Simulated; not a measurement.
# F6SiBa, a composed functional: a self-consistent calculation at fixed positions

Program: an electronic-structure code (development build), plane waves with its own PAW datasets. The cell matches entry 1530106 of the Crystallography Open Database, at 1.001 times its volume per atom.

## Input

Lengths are in Å, energies in eV and positions fractional. Keys for the starting density, mixing and convergence are left out.

```yaml
crystal:
  lattice:
    - [3.596101, 2.076214, 2.339371]
    - [-3.596101, 2.076214, 2.339371]
    - [0.0, -4.152419, 2.339371]
  atoms:
    - { symbol: F, position: [0.2515, 0.9227, 0.2515] }
    - { symbol: F, position: [0.2515, 0.2515, 0.9227] }
    - { symbol: F, position: [0.9227, 0.2515, 0.2515] }
    - { symbol: F, position: [0.7485, 0.0773, 0.7485] }
    - { symbol: F, position: [0.0773, 0.7485, 0.7485] }
    - { symbol: F, position: [0.7485, 0.7485, 0.0773] }
    - { symbol: Si, position: [0.0, 0.0, 0.0] }
    - { symbol: Ba, position: [0.5, 0.5, 0.5] }
kpoints:
  mp_grid: { grid: [4, 4, 4], shift: [0.5, 0.5, 0.5] }
magnetization:
  spin_polarized: false
scf:
  occupations: { method: fermi_dirac }
  lower_state_search: "off"
hamiltonian:
  pseudopotentials: { kind: paw }
  xc: { exchange: r2scan, correlation: pbe }
basis:
  ecutwfc: 500
```

## Result

- Free energy: -11475.0207 eV per cell, -1434.3776 eV per atom (its zero depends on the PAW datasets)
- Energy extrapolated to zero smearing: -11475.0207 eV per cell
- Valence electrons: 56
- k-points at the start of the run: 10
- Spin: not polarised

Electrons near each atom are the smooth valence density's integral over a sphere (radii in Å: F 0.96, Si 1.40, Ba 1.40). The spheres may overlap, only waves up to 11 Å⁻¹ are summed, and the values aren't ionic charges.

| Atom | Electrons |
|---|---|
| F 1 | 6.86 |
| F 2 | 6.86 |
| F 3 | 6.86 |
| F 4 | 6.86 |
| F 5 | 6.86 |
| F 6 | 6.86 |
| Si 7 | 8.03 |
| Ba 8 | 7.29 |

Long-wave Fourier components of the smooth valence density, as its integral over the cell times exp(-iG·r), in electrons:

| h k l | d, Å | Re | Im |
|---|---|---|---|
| 0 1 0 | 4.659 | 7.11 | 0.00 |
| 1 0 0 | 4.659 | 7.11 | 0.00 |
| 0 0 1 | 4.659 | 7.11 | 0.00 |
| 1 -1 0 | 3.596 | 6.39 | 0.00 |
| 0 1 -1 | 3.596 | 6.39 | 0.00 |
| 1 0 -1 | 3.596 | 6.39 | 0.00 |
| 1 1 0 | 3.057 | 3.46 | 0.00 |
| 0 1 1 | 3.057 | 3.46 | 0.00 |
| 1 0 1 | 3.057 | 3.46 | 0.00 |
| 1 1 -1 | 2.847 | 7.11 | 0.00 |
| 1 -1 1 | 2.847 | 7.11 | 0.00 |
| 1 -1 -1 | 2.847 | 7.11 | 0.00 |
| 1 1 1 | 2.339 | -26.7 | 0.00 |
| 0 2 0 | 2.329 | -11.3 | 0.00 |

This state isn't known to be the ground state.
